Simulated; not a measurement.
# Os6As6Ca3, a composed functional: a self-consistent calculation at fixed positions

Program: an electronic-structure code (development build), plane waves with its own PAW datasets. The cell is a known structure type with other elements put in, at an estimated volume. It was generated, and needn't be a real material.

## Input

Lengths are in Å, energies in eV and positions fractional. Keys for the starting density, mixing and convergence are left out.

```yaml
crystal:
  lattice:
    - [6.78453873, 0.0, 0.0]
    - [-3.39226936, 5.87558481, 0.0]
    - [0.0, 0.0, 7.21665594]
  atoms:
    - { symbol: Os, position: [0.135, 0.0, 0.1667] }
    - { symbol: Os, position: [0.0, 0.135, 0.83337] }
    - { symbol: Os, position: [0.865, 0.865, 0.50003] }
    - { symbol: Os, position: [0.5198, 0.0, 0.6667] }
    - { symbol: Os, position: [0.0, 0.5198, 0.33337] }
    - { symbol: Os, position: [0.4802, 0.4802, 3.0e-05] }
    - { symbol: As, position: [0.2279, 0.8875, 0.4581] }
    - { symbol: As, position: [0.1125, 0.3404, 0.12477] }
    - { symbol: As, position: [0.6596, 0.7721, 0.79143] }
    - { symbol: As, position: [0.8875, 0.2279, 0.5419] }
    - { symbol: As, position: [0.3404, 0.1125, 0.87523] }
    - { symbol: As, position: [0.7721, 0.6596, 0.20857] }
    - { symbol: Ca, position: [0.6034, 0.0, 0.1667] }
    - { symbol: Ca, position: [0.0, 0.6034, 0.83337] }
    - { symbol: Ca, position: [0.3966, 0.3966, 0.50003] }
kpoints:
  mp_grid: { grid: [3, 3, 3], shift: [0.0, 0.0, 0.0] }
magnetization:
  spin_polarized: false
scf:
  occupations: { method: methfessel_paxton, width: 0.1947 }
  lower_state_search: "off"
hamiltonian:
  pseudopotentials: { kind: paw }
  xc: { exchange: b88, correlation: none }
basis:
  ecutwfc: 420
```

## Result

- Free energy: -102111.7321 eV per cell, -6807.4488 eV per atom (its zero depends on the PAW datasets)
- Energy extrapolated to zero smearing: -102111.7317 eV per cell
- Valence electrons: 216
- k-points at the start of the run: 8
- Spin: not polarised

Electrons near each atom are the smooth valence density's integral over a sphere (radii in Å: Os 1.40, As 1.40, Ca 1.40). The spheres may overlap, only waves up to 11 Å⁻¹ are summed, and the values aren't ionic charges.

| Atom | Electrons |
|---|---|
| Os 1 | 15.12 |
| Os 2 | 15.12 |
| Os 3 | 15.12 |
| Os 4 | 15.27 |
| Os 5 | 15.27 |
| Os 6 | 15.27 |
| As 7 | 14.86 |
| As 8 | 14.87 |
| As 9 | 14.86 |
| As 10 | 14.87 |
| As 11 | 14.87 |
| As 12 | 14.86 |
| Ca 13 | 8.43 |
| Ca 14 | 8.43 |
| Ca 15 | 8.43 |

Long-wave Fourier components of the smooth valence density, as its integral over the cell times exp(-iG·r), in electrons:

| h k l | d, Å | Re | Im |
|---|---|---|---|
| 0 1 0 | 5.876 | 23.0 | 0.00 |
| 1 0 0 | 5.876 | 23.0 | 0.00 |
| 1 -1 0 | 5.876 | 23.0 | 0.00 |
| 0 1 1 | 4.556 | -6.33 | 11.0 |
| 0 1 -1 | 4.556 | -21.0 | -36.4 |
| 1 -1 1 | 4.556 | 12.7 | 0.00 |
| 1 -1 -1 | 4.556 | 42.0 | 0.00 |
| 1 0 1 | 4.556 | -21.0 | -36.4 |
| 1 0 -1 | 4.556 | -6.33 | 11.0 |
| 1 -2 0 | 3.392 | -30.5 | -16.7 |
| 1 1 0 | 3.392 | -30.5 | -16.7 |
| 2 -1 0 | 3.392 | -30.5 | 16.7 |
| 0 1 2 | 3.075 | -13.5 | -23.3 |
| 0 1 -2 | 3.075 | 4.45 | -7.74 |

This state isn't known to be the ground state.
